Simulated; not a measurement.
# Ir2C, HSE06: a self-consistent calculation at fixed positions

Program: an electronic-structure code (development build), plane waves with its own PAW datasets. The cell is a known structure type with other elements put in, at an estimated volume. It was generated, and needn't be a real material.

## Input

Lengths are in Å, energies in eV and positions fractional. Keys for the starting density, mixing and convergence are left out.

```yaml
crystal:
  lattice:
    - [0.0, 2.490402, 2.490402]
    - [2.490402, 0.0, 2.490402]
    - [2.490402, 2.490402, 0.0]
  atoms:
    - { symbol: Ir, position: [0.25, 0.25, 0.25] }
    - { symbol: Ir, position: [0.75, 0.75, 0.75] }
    - { symbol: C, position: [0.0, 0.0, 0.0] }
kpoints:
  mp_grid: { grid: [4, 4, 4], shift: [0, 0, 0] }
magnetization:
  spin_polarized: false
scf:
  occupations: { method: fermi_dirac }
hamiltonian:
  pseudopotentials: { kind: paw }
  xc: hse06
basis:
  ecutwfc: 420
```

## Result

The hybrid ran on the mesh above. Its free energy and density were then corrected to a 6×6×6 mesh, by adding the change that a PBE run showed between the two meshes.

- Free energy: -24120.5145 eV per cell, -8040.1715 eV per atom (its zero depends on the PAW datasets)
- Valence electrons: 38
- k-points at the start of the run: 8
- Spin: not polarised

Electrons near each atom are the smooth valence density's integral over a sphere (radii in Å: Ir 1.40, C 1.06). The spheres may overlap, only waves up to 11 Å⁻¹ are summed, and the values aren't ionic charges.

| Atom | Electrons |
|---|---|
| Ir 1 | 17.03 |
| Ir 2 | 17.03 |
| C 3 | 4.15 |

Long-wave Fourier components of the smooth valence density, as its integral over the cell times exp(-iG·r), in electrons:

| h k l | d, Å | Re | Im |
|---|---|---|---|
| 0 0 1 | 2.876 | 2.13 | 0.00 |
| 0 1 0 | 2.876 | 2.13 | 0.00 |
| 1 0 0 | 2.876 | 2.13 | 0.00 |
| 1 1 1 | 2.876 | 2.13 | 0.00 |
| 0 1 1 | 2.490 | -14.4 | 0.00 |
| 1 0 1 | 2.490 | -14.4 | 0.00 |
| 1 1 0 | 2.490 | -14.4 | 0.00 |
| 0 1 -1 | 1.761 | 9.56 | 0.00 |
| 1 0 -1 | 1.761 | 9.56 | 0.00 |
| 1 1 2 | 1.761 | 9.56 | 0.00 |
| 1 2 1 | 1.761 | 9.56 | 0.00 |
| 1 -1 0 | 1.761 | 9.56 | 0.00 |
| 2 1 1 | 1.761 | 9.56 | 0.00 |
| 0 1 2 | 1.502 | 0.36 | 0.00 |

This state isn't known to be the ground state.
